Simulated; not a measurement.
# LiPb2, a composed functional: a self-consistent calculation at fixed positions

Program: an electronic-structure code (development build), plane waves with its own PAW datasets. The cell is a known structure type with other elements put in, then strained and with its atoms displaced. It was generated, and needn't be a real material.

## Input

Lengths are in Å, energies in eV and positions fractional. Keys for the starting density, mixing and convergence are left out.

```yaml
crystal:
  lattice:
    - [-0.001289, 3.603224, -0.003203]
    - [3.622913, -0.001289, -0.001635]
    - [1.813705, 1.806637, -6.322536]
  atoms:
    - { symbol: Li, position: [0.014885, 0.997878, 0.984236] }
    - { symbol: Pb, position: [0.342882, 0.382354, 0.33604] }
    - { symbol: Pb, position: [0.676458, 0.685593, 0.656705] }
kpoints:
  mp_grid: { grid: [5, 5, 3], shift: [0.0, 0.5, 0.0] }
magnetization:
  spin_polarized: false
scf:
  occupations: { method: fermi_dirac, width: 0.116 }
  lower_state_search: "off"
hamiltonian:
  pseudopotentials: { kind: paw }
  xc: { exchange: { slater: 0.8, pbe: 0.2 }, correlation: lda }
basis:
  ecutwfc: 420
```

## Result

- Free energy: -23568.1251 eV per cell, -7856.0417 eV per atom (its zero depends on the PAW datasets)
- Energy extrapolated to zero smearing: -23568.0841 eV per cell
- Valence electrons: 31
- k-points at the start of the run: 38
- Spin: not polarised

Electrons near each atom are the smooth valence density's integral over a sphere (radii in Å: Li 1.40, Pb 1.40). The spheres may overlap, only waves up to 11 Å⁻¹ are summed, and the values aren't ionic charges.

| Atom | Electrons |
|---|---|
| Li 1 | 2.39 |
| Pb 2 | 12.02 |
| Pb 3 | 12.04 |

Long-wave Fourier components of the smooth valence density, as its integral over the cell times exp(-iG·r), in electrons:

| h k l | d, Å | Re | Im |
|---|---|---|---|
| 0 0 1 | 6.320 | -10.2 | -0.04 |
| 0 1 1 | 3.483 | -4.53 | 1.47 |
| 0 1 0 | 3.482 | -7.85 | 2.16 |
| 1 0 1 | 3.467 | -6.05 | 0.31 |
| 1 0 0 | 3.463 | -6.62 | 0.34 |
| 0 0 2 | 3.160 | -4.96 | 0.06 |
| 0 1 2 | 2.748 | 14.8 | -1.85 |
| 0 1 -1 | 2.746 | 14.8 | -3.30 |
| 1 0 2 | 2.741 | 15.1 | -0.02 |
| 1 0 -1 | 2.736 | 15.0 | -1.45 |
| 1 -1 0 | 2.556 | 13.8 | 1.69 |
| 1 1 1 | 2.554 | 13.5 | -3.01 |
| 1 -1 1 | 2.370 | -3.34 | -0.89 |
| 1 1 2 | 2.369 | -5.36 | 1.80 |

This state isn't known to be the ground state.
